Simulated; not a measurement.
# SSe3CrNb2, a composed functional: a self-consistent calculation at fixed positions

Program: an electronic-structure code (development build), plane waves with its own PAW datasets. The cell is a crystal's, with a point defect. It was generated, and needn't be a real material.

## Input

Lengths are in Å, energies in eV and positions fractional. Keys for the starting density, mixing and convergence are left out.

```yaml
crystal:
  lattice:
    - [-0.008607, 3.39007, -0.084005]
    - [3.667325, -1.837463, 5.283329]
    - [2.902251, 0.125082, -5.313361]
  atoms:
    - { symbol: S, position: [0.633795, 0.26983, 0.975683] }
    - { symbol: Se, position: [0.36519, 0.722762, 0.025029] }
    - { symbol: Cr, position: [0.997875, 0.009754, 0.003246] }
    - { symbol: Se, position: [0.868727, 0.799142, 0.549205] }
    - { symbol: Se, position: [0.103613, 0.201305, 0.444936] }
    - { symbol: Nb, position: [0.2482, 0.513628, 0.306405] }
    - { symbol: Nb, position: [0.730527, 0.490739, 0.6889] }
kpoints:
  mp_grid: { grid: [4, 2, 2], shift: [0, 0, 0] }
magnetization:
  spin_polarized: false
scf:
  occupations: { method: fermi_dirac }
hamiltonian:
  pseudopotentials: { kind: paw }
  xc: { preset: r2scan0, exx: 0.325 }
basis:
  ecutwfc: 500
```

## Result

The hybrid ran on the mesh above. Its free energy and density were then corrected to a 6×3×4 mesh, by adding the change that an r2SCAN run showed between the two meshes.

- Free energy: -29846.6887 eV per cell, -4263.8127 eV per atom (its zero depends on the PAW datasets)
- Valence electrons: 94
- k-points at the start of the run: 12
- Spin: not polarised

Electrons near each atom are the smooth valence density's integral over a sphere (radii in Å: S 1.32, Se 1.40, Cr 1.40, Nb 1.40). The spheres may overlap, only waves up to 11 Å⁻¹ are summed, and the values aren't ionic charges.

| Atom | Electrons |
|---|---|
| S 1 | 5.57 |
| Se 2 | 15.44 |
| Cr 3 | 13.57 |
| Se 4 | 15.52 |
| Se 5 | 15.53 |
| Nb 6 | 11.69 |
| Nb 7 | 11.69 |

Long-wave Fourier components of the smooth valence density, as its integral over the cell times exp(-iG·r), in electrons:

| h k l | d, Å | Re | Im |
|---|---|---|---|
| 0 1 0 | 5.726 | -3.27 | 8.75 |
| 0 0 1 | 5.421 | -3.50 | -2.33 |
| 0 1 -1 | 5.276 | 13.0 | 8.07 |
| 0 1 1 | 3.277 | 2.61 | 7.46 |
| 1 -1 0 | 3.273 | 20.2 | 9.18 |
| 1 0 0 | 3.223 | 16.2 | -4.81 |
| 0 2 -1 | 3.181 | 15.5 | -5.62 |
| 0 1 -2 | 3.024 | 6.28 | 6.92 |
| 1 -1 1 | 3.009 | 0.98 | 7.46 |
| 1 0 -1 | 2.903 | 4.16 | -6.66 |
| 0 2 0 | 2.863 | -8.00 | -4.41 |
| 0 0 2 | 2.711 | 27.8 | -2.52 |
| 1 -2 1 | 2.674 | 19.2 | 3.42 |
| 1 0 1 | 2.654 | -29.5 | -7.90 |

This state isn't known to be the ground state.
